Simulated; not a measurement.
# O6NiSr2Cr, PBE: a self-consistent calculation at fixed positions

Program: an electronic-structure code (development build), plane waves with its own PAW datasets. The cell is a known structure type with other elements put in, then strained and with its atoms displaced. It was generated, and needn't be a real material.

## Input

Lengths are in Å, energies in eV and positions fractional. Keys for the starting density, mixing and convergence are left out.

```yaml
crystal:
  lattice:
    - [0.285267, 3.874666, 4.0008]
    - [4.087082, 0.071941, 4.214126]
    - [3.969401, 3.970311, 0.189622]
  atoms:
    - { symbol: O, position: [0.77671, 0.218373, 0.246646] }
    - { symbol: O, position: [0.245847, 0.778755, 0.191796] }
    - { symbol: O, position: [0.230029, 0.749154, 0.775741] }
    - { symbol: O, position: [0.730749, 0.251467, 0.743213] }
    - { symbol: O, position: [0.234115, 0.270688, 0.731486] }
    - { symbol: O, position: [0.775042, 0.789243, 0.198359] }
    - { symbol: Ni, position: [0.492019, 0.501662, 0.519545] }
    - { symbol: Sr, position: [0.266471, 0.269198, 0.22638] }
    - { symbol: Sr, position: [0.73946, 0.744498, 0.77907] }
    - { symbol: Cr, position: [0.97853, 0.02492, 0.995733] }
kpoints:
  mp_grid: { grid: [4, 4, 4], shift: [0.0, 0.5, 0.0] }
magnetization:
  spin_polarized: false
scf:
  occupations: { method: fermi_dirac }
  lower_state_search: "off"
hamiltonian:
  pseudopotentials: { kind: paw }
  xc: pbe
basis:
  ecutwfc: 420
```

## Result

- Free energy: -19714.0314 eV per cell, -1971.4031 eV per atom (its zero depends on the PAW datasets)
- Energy extrapolated to zero smearing: -19713.9177 eV per cell
- Valence electrons: 88
- k-points at the start of the run: 32
- Spin: not polarised

Electrons near each atom are the smooth valence density's integral over a sphere (radii in Å: O 0.95, Ni 1.38, Sr 1.40, Cr 1.40). The spheres may overlap, only waves up to 11 Å⁻¹ are summed, and the values aren't ionic charges.

| Atom | Electrons |
|---|---|
| O 1 | 5.67 |
| O 2 | 5.66 |
| O 3 | 5.64 |
| O 4 | 5.69 |
| O 5 | 5.63 |
| O 6 | 5.66 |
| Ni 7 | 18.00 |
| Sr 8 | 8.06 |
| Sr 9 | 8.07 |
| Cr 10 | 15.28 |

Long-wave Fourier components of the smooth valence density, as its integral over the cell times exp(-iG·r), in electrons:

| h k l | d, Å | Re | Im |
|---|---|---|---|
| 1 1 1 | 4.741 | -2.60 | 1.44 |
| 0 1 0 | 4.623 | -2.91 | -1.62 |
| 0 0 1 | 4.451 | 1.76 | 2.77 |
| 1 0 0 | 4.304 | -3.11 | 0.53 |
| 1 1 0 | 3.997 | 24.1 | 3.92 |
| 1 0 1 | 3.884 | 23.6 | -0.70 |
| 0 1 1 | 3.868 | 23.5 | -1.51 |
| 1 2 1 | 2.933 | 22.6 | -2.33 |
| 1 1 2 | 2.802 | 21.9 | -4.03 |
| 0 1 -1 | 2.798 | 22.5 | 6.98 |
| 2 1 1 | 2.772 | 21.7 | -2.10 |
| 1 -1 0 | 2.683 | 20.8 | 4.35 |
| 1 0 -1 | 2.648 | 20.6 | 3.61 |
| 2 2 1 | 2.472 | -8.19 | 0.88 |

This state isn't known to be the ground state.
